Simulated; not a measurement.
# NaFeO2, BLYP: a self-consistent calculation at fixed positions

Program: an electronic-structure code (development build), plane waves with its own PAW datasets. The cell is strained, with displaced atoms. It was generated, and needn't be a real material.

## Input

Lengths are in Å, energies in eV and positions fractional. Keys for the starting density, mixing and convergence are left out.

```yaml
crystal:
  lattice:
    - [0.814122, -2.904158, 0.002317]
    - [-0.00101, 1.568041, -2.576948]
    - [4.770469, 2.904522, 9.2e-05]
  atoms:
    - { symbol: Na, position: [0.977914, 0.992231, 0.012577] }
    - { symbol: Fe, position: [0.464748, 0.42403, 0.490437] }
    - { symbol: O, position: [0.225273, 0.77818, 0.677328] }
    - { symbol: O, position: [0.798355, 0.287701, 0.325168] }
kpoints:
  mp_grid: { grid: [7, 7, 4], shift: [0.5, 0.5, 0.5] }
magnetization:
  spin_polarized: false
scf:
  occupations: { method: fermi_dirac }
  lower_state_search: "off"
hamiltonian:
  pseudopotentials: { kind: paw }
  xc: blyp
basis:
  ecutwfc: 420
```

## Result

- Free energy: -7116.5103 eV per cell, -1779.1276 eV per atom (its zero depends on the PAW datasets)
- Energy extrapolated to zero smearing: -7116.4388 eV per cell
- Valence electrons: 37
- k-points at the start of the run: 98
- Spin: not polarised

Electrons near each atom are the smooth valence density's integral over a sphere (radii in Å: Na 1.40, Fe 1.40, O 0.95). The spheres may overlap, only waves up to 11 Å⁻¹ are summed, and the values aren't ionic charges.

| Atom | Electrons |
|---|---|
| Na 1 | 8.44 |
| Fe 2 | 16.88 |
| O 3 | 5.69 |
| O 4 | 5.77 |

Long-wave Fourier components of the smooth valence density, as its integral over the cell times exp(-iG·r), in electrons:

| h k l | d, Å | Re | Im |
|---|---|---|---|
| 0 0 1 | 5.307 | -11.1 | -1.41 |
| 0 0 2 | 2.653 | 11.6 | 0.35 |
| 1 -1 -1 | 2.579 | -1.64 | 4.56 |
| 0 1 0 | 2.576 | -3.21 | -4.40 |
| 1 0 0 | 2.575 | -2.14 | -1.54 |
| 1 -1 0 | 2.483 | 8.32 | -3.05 |
| 0 1 1 | 2.480 | 8.04 | 6.48 |
| 1 0 -1 | 2.480 | 8.41 | 3.47 |
| 1 -1 -2 | 2.184 | 19.0 | -1.19 |
| 0 1 -1 | 2.183 | 20.0 | 3.20 |
| 1 0 1 | 2.182 | 19.6 | 2.44 |
| 1 -1 1 | 2.020 | 0.70 | 2.22 |
| 1 0 -2 | 2.018 | 0.52 | 0.45 |
| 0 1 2 | 2.018 | 3.21 | -6.48 |

This state isn't known to be the ground state.
